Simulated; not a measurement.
# Fe2F4H2, r2SCAN: a self-consistent calculation at fixed positions

Program: an electronic-structure code (development build), plane waves with its own PAW datasets. The cell is a known structure type with other elements put in, at an estimated volume. It was generated, and needn't be a real material.

## Input

Lengths are in Å, energies in eV and positions fractional. Keys for the starting density, mixing and convergence are left out.

```yaml
crystal:
  lattice:
    - [4.82977188, 0.0, 0.0]
    - [0.0, 4.32931791, 0.0]
    - [0.0, 0.0, 2.90252435]
  atoms:
    - { symbol: Fe, position: [0.0, 0.2749, 0.0] }
    - { symbol: Fe, position: [0.5, 0.7251, 0.5] }
    - { symbol: F, position: [0.344, 0.4987, 0.0] }
    - { symbol: F, position: [0.844, 0.5013, 0.5] }
    - { symbol: F, position: [0.647, 0.9992, 0.0] }
    - { symbol: F, position: [0.147, 0.0008, 0.5] }
    - { symbol: H, position: [0.5166, 0.1998, 0.0] }
    - { symbol: H, position: [0.0166, 0.8002, 0.5] }
kpoints:
  mp_grid: { grid: [4, 4, 6], shift: [0.0, 0.0, 0.5] }
magnetization:
  spin_polarized: true
scf:
  occupations: { method: fermi_dirac }
hamiltonian:
  pseudopotentials: { kind: paw }
  xc: r2scan
basis:
  ecutwfc: 500
```

## Result

- Free energy: -12236.0603 eV per cell, -1529.5075 eV per atom (its zero depends on the PAW datasets)
- Energy extrapolated to zero smearing: -12236.0143 eV per cell
- Valence electrons: 62
- k-points at the start of the run: 48 (the crystal's symmetry wasn't imposed)
- Spin: collinear
- Total spin moment of the cell: about 0.0 μB

Electrons near each atom are the smooth valence density's integral over a sphere (radii in Å: Fe 1.40, F 0.96, H 0.66). The spheres may overlap, only waves up to 11 Å⁻¹ are summed, and the values aren't ionic charges. The spin moments are the program's own, from other spheres that don't overlap.

| Atom | Electrons | Spin moment, μB |
|---|---|---|
| Fe 1 | 16.47 | -2.67 |
| Fe 2 | 16.47 | 2.67 |
| F 3 | 6.88 | 0.03 |
| F 4 | 6.88 | -0.03 |
| F 5 | 6.89 | 0.01 |
| F 6 | 6.89 | -0.01 |
| H 7 | 0.79 | 0.00 |
| H 8 | 0.79 | 0.00 |

Long-wave Fourier components of the smooth valence density, as its integral over the cell times exp(-iG·r), in electrons:

| h k l | d, Å | Re | Im |
|---|---|---|---|
| 0 1 0 | 4.329 | -3.89 | 0.00 |
| 1 1 0 | 3.224 | 0.00 | -22.6 |
| 1 -1 0 | 3.224 | 0.00 | 22.6 |
| 1 0 1 | 2.488 | 8.71 | -0.31 |
| 1 0 -1 | 2.488 | 8.71 | -0.31 |
| 2 0 0 | 2.415 | 14.9 | -0.45 |
| 0 1 1 | 2.411 | 0.00 | -20.6 |
| 0 1 -1 | 2.411 | 0.00 | -20.6 |
| 0 2 0 | 2.165 | -0.76 | 0.00 |
| 1 1 1 | 2.157 | -3.44 | 14.1 |
| 1 1 -1 | 2.157 | -3.44 | 14.1 |
| 1 -1 1 | 2.157 | -3.44 | 14.1 |
| 1 -1 -1 | 2.157 | -3.44 | 14.1 |
| 2 1 0 | 2.109 | -1.70 | -15.9 |

This state isn't known to be the ground state.
